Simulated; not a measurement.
# TlC2, PBE: a self-consistent calculation at fixed positions

Program: an electronic-structure code (development build), plane waves with its own PAW datasets. The cell is a known structure type with other elements put in, then strained and with its atoms displaced. It was generated, and needn't be a real material.

## Input

Lengths are in Å, energies in eV and positions fractional. Keys for the starting density, mixing and convergence are left out.

```yaml
crystal:
  lattice:
    - [1.734684, 2.82783, 0.085696]
    - [-1.696292, 2.805664, 0.088454]
    - [-0.003083, 0.112356, 3.682874]
  atoms:
    - { symbol: Tl, position: [0.053983, 0.95161, 0.007469] }
    - { symbol: C, position: [0.374375, 0.290029, 0.483383] }
    - { symbol: C, position: [0.633063, 0.715765, 0.523002] }
kpoints:
  mp_grid: { grid: [6, 6, 5], shift: [0.0, 0.0, 0.0] }
magnetization:
  spin_polarized: false
scf:
  occupations: { method: fermi_dirac }
  lower_state_search: "off"
hamiltonian:
  pseudopotentials: { kind: paw }
  xc: pbe
basis:
  ecutwfc: 420
```

## Result

- Free energy: -11938.0174 eV per cell, -3979.3391 eV per atom (its zero depends on the PAW datasets)
- Energy extrapolated to zero smearing: -11937.9927 eV per cell
- Valence electrons: 21
- k-points at the start of the run: 92
- Spin: not polarised

Electrons near each atom are the smooth valence density's integral over a sphere (radii in Å: Tl 1.40, C 1.06). The spheres may overlap, only waves up to 11 Å⁻¹ are summed, and the values aren't ionic charges.

| Atom | Electrons |
|---|---|
| Tl 1 | 11.43 |
| C 2 | 3.56 |
| C 3 | 3.57 |

Long-wave Fourier components of the smooth valence density, as its integral over the cell times exp(-iG·r), in electrons:

| h k l | d, Å | Re | Im |
|---|---|---|---|
| 0 0 1 | 3.678 | 2.93 | -0.28 |
| 1 0 0 | 2.946 | 3.40 | -2.17 |
| 0 1 0 | 2.912 | 5.31 | 2.01 |
| 1 1 0 | 2.813 | 4.10 | -0.13 |
| 1 0 1 | 2.334 | 6.41 | -1.96 |
| 0 1 1 | 2.321 | 5.14 | 1.24 |
| 1 1 1 | 2.303 | 6.93 | -0.52 |
| 1 0 -1 | 2.266 | 6.86 | -1.38 |
| 0 1 -1 | 2.246 | 5.51 | 1.61 |
| 1 1 -1 | 2.171 | 5.65 | 0.03 |
| 0 0 2 | 1.839 | 4.84 | -0.37 |
| 1 -1 0 | 1.715 | 3.44 | -1.64 |
| 2 1 0 | 1.655 | 3.60 | -0.99 |
| 1 2 0 | 1.636 | 3.44 | 0.58 |

This state isn't known to be the ground state.
